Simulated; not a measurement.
# Ag2Al2S4, r2SCAN: a self-consistent calculation at fixed positions

Program: an electronic-structure code (development build), plane waves with its own PAW datasets. The cell is strained, with displaced atoms. It was generated, and needn't be a real material.

## Input

Lengths are in Å, energies in eV and positions fractional. Keys for the starting density, mixing and convergence are left out.

```yaml
crystal:
  lattice:
    - [0.049097, 5.729332, 0.006671]
    - [5.450523, 0.049097, 0.018145]
    - [2.733466, 2.883205, -5.045016]
  atoms:
    - { symbol: Ag, position: [0.017647, 0.978225, 0.953053] }
    - { symbol: Ag, position: [0.786323, 0.206351, 0.539279] }
    - { symbol: Al, position: [0.51421, 0.501321, 0.023479] }
    - { symbol: Al, position: [0.191904, 0.725651, 0.526876] }
    - { symbol: S, position: [0.342009, 0.393029, 0.754391] }
    - { symbol: S, position: [0.626422, 0.105767, 0.220113] }
    - { symbol: S, position: [0.841337, 0.813389, 0.784346] }
    - { symbol: S, position: [0.178394, 0.659188, 0.276704] }
kpoints:
  mp_grid: { grid: [4, 4, 4], shift: [0.0, 0.5, 0.5] }
magnetization:
  spin_polarized: false
scf:
  occupations: { method: fermi_dirac, width: 0.0754 }
  lower_state_search: "off"
hamiltonian:
  pseudopotentials: { kind: paw }
  xc: r2scan
basis:
  ecutwfc: 500
```

## Result

- Free energy: -19915.0918 eV per cell, -2489.3865 eV per atom (its zero depends on the PAW datasets)
- Energy extrapolated to zero smearing: -19915.0918 eV per cell
- Valence electrons: 68
- k-points at the start of the run: 32
- Spin: not polarised

Electrons near each atom are the smooth valence density's integral over a sphere (radii in Å: Ag 1.40, Al 1.40, S 1.32). The spheres may overlap, only waves up to 11 Å⁻¹ are summed, and the values aren't ionic charges.

| Atom | Electrons |
|---|---|
| Ag 1 | 18.36 |
| Ag 2 | 18.17 |
| Al 3 | 2.55 |
| Al 4 | 3.16 |
| S 5 | 5.47 |
| S 6 | 5.45 |
| S 7 | 6.08 |
| S 8 | 5.75 |

Long-wave Fourier components of the smooth valence density, as the integral over the cell of the density times exp(-iG·r), in electrons:

| h k l | d, Å | Re | Im |
|---|---|---|---|
| 0 0 1 | 5.057 | 0.93 | 8.72 |
| 1 0 0 | 4.989 | 17.4 | 11.8 |
| 1 0 1 | 4.980 | 5.55 | -6.40 |
| 0 1 0 | 4.811 | 17.8 | -9.47 |
| 0 1 1 | 4.785 | 13.7 | 18.1 |
| 1 1 1 | 3.984 | -1.29 | 3.87 |
| 1 -1 0 | 3.914 | 1.08 | 4.66 |
| 1 1 0 | 3.139 | 26.3 | 11.8 |
| 1 1 2 | 3.120 | 22.9 | -8.09 |
| 1 -1 1 | 3.100 | 24.2 | 2.49 |
| 1 -1 -1 | 3.091 | 24.9 | -20.8 |
| 1 0 -1 | 2.909 | 11.3 | -16.4 |
| 1 0 2 | 2.903 | 20.2 | 17.0 |
| 0 1 -1 | 2.876 | 6.71 | 9.65 |

This state isn't known to be the ground state.
